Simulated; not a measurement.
# BaMg2Tb2Ge2, PBE: a self-consistent calculation at fixed positions

Program: an electronic-structure code (development build), plane waves with its own PAW datasets. The cell is a known structure type with other elements put in, then strained and with its atoms displaced. It was generated, and needn't be a real material.

## Input

Lengths are in Å, energies in eV and positions fractional. Keys for the starting density, mixing and convergence are left out.

```yaml
crystal:
  lattice:
    - [4.772006, -0.011068, -0.002358]
    - [-2.395589, 4.136893, 0.013299]
    - [0.00193, -2.727768, 9.036883]
  atoms:
    - { symbol: Ba, position: [0.960153, 0.977263, 0.024863] }
    - { symbol: Mg, position: [0.85336, 0.721346, 0.605629] }
    - { symbol: Mg, position: [0.105625, 0.24269, 0.433641] }
    - { symbol: Tb, position: [0.446849, 0.853839, 0.291233] }
    - { symbol: Tb, position: [0.57562, 0.099956, 0.707979] }
    - { symbol: Ge, position: [0.726201, 0.476805, 0.278522] }
    - { symbol: Ge, position: [0.315917, 0.458188, 0.737185] }
kpoints:
  mp_grid: { grid: [5, 5, 2], shift: [0.0, 0.0, 0.5] }
magnetization:
  spin_polarized: true
scf:
  occupations: { method: fermi_dirac }
hamiltonian:
  pseudopotentials: { kind: paw }
  xc: pbe
basis:
  ecutwfc: 420
```

## Result

- Free energy: -38275.0927 eV per cell, -5467.8704 eV per atom (its zero depends on the PAW datasets)
- Energy extrapolated to zero smearing: -38274.8352 eV per cell
- Valence electrons: 96
- k-points at the start of the run: 25
- Spin: collinear
- Total spin moment of the cell: about 12.3 μB

Electrons near each atom are the smooth valence density's integral over a sphere (radii in Å: Ba 1.40, Mg 1.40, Tb 1.40, Ge 1.40). The spheres may overlap, only waves up to 11 Å⁻¹ are summed, and the values aren't ionic charges. The spin moments are the program's own, from other spheres that don't overlap.

| Atom | Electrons | Spin moment, μB |
|---|---|---|
| Ba 1 | 7.41 | 0.04 |
| Mg 2 | 9.10 | 0.00 |
| Mg 3 | 9.02 | 0.00 |
| Tb 4 | 16.99 | 5.81 |
| Tb 5 | 17.03 | 5.79 |
| Ge 6 | 13.11 | -0.01 |
| Ge 7 | 13.17 | -0.01 |

Long-wave Fourier components of the smooth valence density, as its integral over the cell times exp(-iG·r), in electrons:

| h k l | d, Å | Re | Im |
|---|---|---|---|
| 0 0 1 | 9.045 | -20.2 | 0.80 |
| 0 0 2 | 4.522 | -35.0 | -1.63 |
| 1 -1 0 | 4.096 | -2.52 | 3.88 |
| 0 1 -1 | 4.081 | -8.38 | 0.73 |
| 1 0 0 | 4.079 | -15.8 | 5.44 |
| 0 1 0 | 3.959 | 1.82 | -1.08 |
| 1 -1 1 | 3.956 | -2.02 | 4.81 |
| 1 0 -1 | 3.943 | -2.36 | 1.51 |
| 1 -1 -1 | 3.540 | 5.45 | -5.73 |
| 1 0 1 | 3.527 | 6.78 | -3.30 |
| 0 1 -2 | 3.519 | 3.98 | 2.30 |
| 0 1 1 | 3.296 | 12.8 | 2.36 |
| 1 -1 2 | 3.286 | 12.4 | -2.11 |
| 1 0 -2 | 3.280 | 24.5 | -0.95 |

This state isn't known to be the ground state. An open f shell has many self-consistent states, and a run often ends in a higher one.
